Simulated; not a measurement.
# Pt4Sb8, PBEsol: a self-consistent calculation at fixed positions

Program: an electronic-structure code (development build), plane waves with its own PAW datasets. The cell is a slab in vacuum. It was generated, and needn't be a real material.

## Input

Lengths are in Å, energies in eV and positions fractional. Keys for the starting density, mixing and convergence are left out.

```yaml
crystal:
  lattice:
    - [6.68541, 0.0, 0.0]
    - [0.079207, 9.474267, 0.0]
    - [0.0, 0.0, 20.46692004]
  atoms:
    - { symbol: Pt, position: [0.015157, 0.696717, 0.5333889] }
    - { symbol: Pt, position: [0.497287, 0.433002, 0.42166082] }
    - { symbol: Pt, position: [0.007575, 0.190032, 0.52849589] }
    - { symbol: Pt, position: [0.491034, 0.937211, 0.41530431] }
    - { symbol: Sb, position: [0.378233, 0.188292, 0.47466346] }
    - { symbol: Sb, position: [0.883815, 0.940012, 0.47444733] }
    - { symbol: Sb, position: [0.607588, 0.572814, 0.5281331] }
    - { symbol: Sb, position: [0.137248, 0.55975, 0.42410386] }
    - { symbol: Sb, position: [0.612422, 0.188874, 0.5846957] }
    - { symbol: Sb, position: [0.132443, 0.446071, 0.58171851] }
    - { symbol: Sb, position: [0.360105, 0.805465, 0.53152478] }
    - { symbol: Sb, position: [0.882497, 0.316354, 0.41836948] }
kpoints:
  mp_grid: { grid: [3, 2, 1], shift: [0.0, 0.5, 0.0] }
magnetization:
  spin_polarized: false
scf:
  occupations: { method: fermi_dirac, width: 0.0289 }
  lower_state_search: "off"
hamiltonian:
  pseudopotentials: { kind: paw }
  xc: pbesol
efield:
  axis: 3
  dipole_correction: true
basis:
  ecutwfc: 420
```

## Result

- Free energy: -100794.5424 eV per cell, -8399.5452 eV per atom (its zero depends on the PAW datasets)
- Energy extrapolated to zero smearing: -100794.5240 eV per cell
- Valence electrons: 192
- k-points at the start of the run: 3
- Spin: not polarised

Electrons near each atom are the smooth valence density's integral over a sphere (radii in Å: Pt 1.40, Sb 1.40). The spheres may overlap, only waves up to 11 Å⁻¹ are summed, and the values aren't ionic charges.

| Atom | Electrons |
|---|---|
| Pt 1 | 17.02 |
| Pt 2 | 16.93 |
| Pt 3 | 16.91 |
| Pt 4 | 16.73 |
| Sb 5 | 13.09 |
| Sb 6 | 12.93 |
| Sb 7 | 13.01 |
| Sb 8 | 13.04 |
| Sb 9 | 12.95 |
| Sb 10 | 12.94 |
| Sb 11 | 13.09 |
| Sb 12 | 13.00 |

Long-wave Fourier components of the smooth valence density, as its integral over the cell times exp(-iG·r), in electrons:

| h k l | d, Å | Re | Im |
|---|---|---|---|
| 0 0 1 | 20.467 | -176 | -9.03 |
| 0 0 2 | 10.233 | 133 | 14.0 |
| 0 1 0 | 9.474 | -15.3 | -13.9 |
| 0 1 1 | 8.598 | 11.9 | 10.8 |
| 0 1 -1 | 8.598 | 12.8 | 10.7 |
| 0 1 2 | 6.952 | -2.71 | -2.23 |
| 0 1 -2 | 6.952 | -6.80 | -2.90 |
| 0 0 3 | 6.822 | -76.4 | -12.6 |
| 1 0 0 | 6.685 | -1.32 | -8.02 |
| 1 0 1 | 6.355 | -0.01 | 16.6 |
| 1 0 -1 | 6.355 | -1.12 | -1.37 |
| 1 0 2 | 5.597 | 4.35 | -22.2 |
| 1 0 -2 | 5.597 | 6.46 | 9.30 |
| 0 1 3 | 5.536 | -10.4 | -8.99 |

This state isn't known to be the ground state.
